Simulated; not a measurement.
# CuAs2O6, a composed functional: a self-consistent calculation at fixed positions

Program: an electronic-structure code (development build), plane waves with its own PAW datasets. The cell is a known structure type with other elements put in, at an estimated volume. It was generated, and needn't be a real material.

## Input

Lengths are in Å, energies in eV and positions fractional. Keys for the starting density, mixing and convergence are left out.

```yaml
crystal:
  lattice:
    - [4.700174, 0.0, 0.0]
    - [-2.350087, 4.070472, 0.0]
    - [0.0, 0.0, 4.738248]
  atoms:
    - { symbol: Cu, position: [0.0, 0.0, 0.0] }
    - { symbol: As, position: [0.3333, 0.6667, 0.5] }
    - { symbol: As, position: [0.6667, 0.3333, 0.5] }
    - { symbol: O, position: [0.6243, 0.0, 0.2913] }
    - { symbol: O, position: [0.0, 0.6243, 0.2913] }
    - { symbol: O, position: [0.3757, 0.3757, 0.2913] }
    - { symbol: O, position: [0.0, 0.3757, 0.7087] }
    - { symbol: O, position: [0.3757, 0.0, 0.7087] }
    - { symbol: O, position: [0.6243, 0.6243, 0.7087] }
kpoints:
  mp_grid: { grid: [5, 5, 4], shift: [0.0, 0.0, 0.0] }
magnetization:
  spin_polarized: false
scf:
  occupations: { method: fermi_dirac, width: 0.0255 }
  lower_state_search: "off"
hamiltonian:
  pseudopotentials: { kind: paw }
  xc: { exchange: rpw86, correlation: lyp }
basis:
  ecutwfc: 420
```

## Result

- Free energy: -19865.4230 eV per cell, -2207.2692 eV per atom (its zero depends on the PAW datasets)
- Energy extrapolated to zero smearing: -19865.4164 eV per cell
- Valence electrons: 85
- k-points at the start of the run: 33
- Spin: not polarised

Electrons near each atom are the smooth valence density's integral over a sphere (radii in Å: Cu 1.40, As 1.40, O 0.95). The spheres may overlap, only waves up to 11 Å⁻¹ are summed, and the values aren't ionic charges.

| Atom | Electrons |
|---|---|
| Cu 1 | 18.04 |
| As 2 | 17.09 |
| As 3 | 17.09 |
| O 4 | 5.90 |
| O 5 | 5.90 |
| O 6 | 5.89 |
| O 7 | 5.90 |
| O 8 | 5.90 |
| O 9 | 5.89 |

Long-wave Fourier components of the smooth valence density, as its integral over the cell times exp(-iG·r), in electrons:

| h k l | d, Å | Re | Im |
|---|---|---|---|
| 0 0 1 | 4.738 | -15.8 | 0.00 |
| 0 1 0 | 4.071 | 0.29 | 0.00 |
| 1 0 0 | 4.071 | 0.29 | 0.00 |
| 1 -1 0 | 4.071 | 0.28 | 0.00 |
| 0 1 1 | 3.088 | 25.5 | 0.00 |
| 0 1 -1 | 3.088 | 25.5 | 0.00 |
| 1 0 1 | 3.088 | 25.5 | 0.00 |
| 1 0 -1 | 3.088 | 25.5 | 0.00 |
| 1 -1 1 | 3.088 | 25.5 | 0.00 |
| 1 -1 -1 | 3.088 | 25.5 | 0.00 |
| 0 0 2 | 2.369 | 10.2 | 0.00 |
| 1 1 0 | 2.350 | 18.8 | 0.00 |
| 2 -1 0 | 2.350 | 18.8 | 0.00 |
| 1 -2 0 | 2.350 | 18.8 | 0.00 |

This state isn't known to be the ground state.
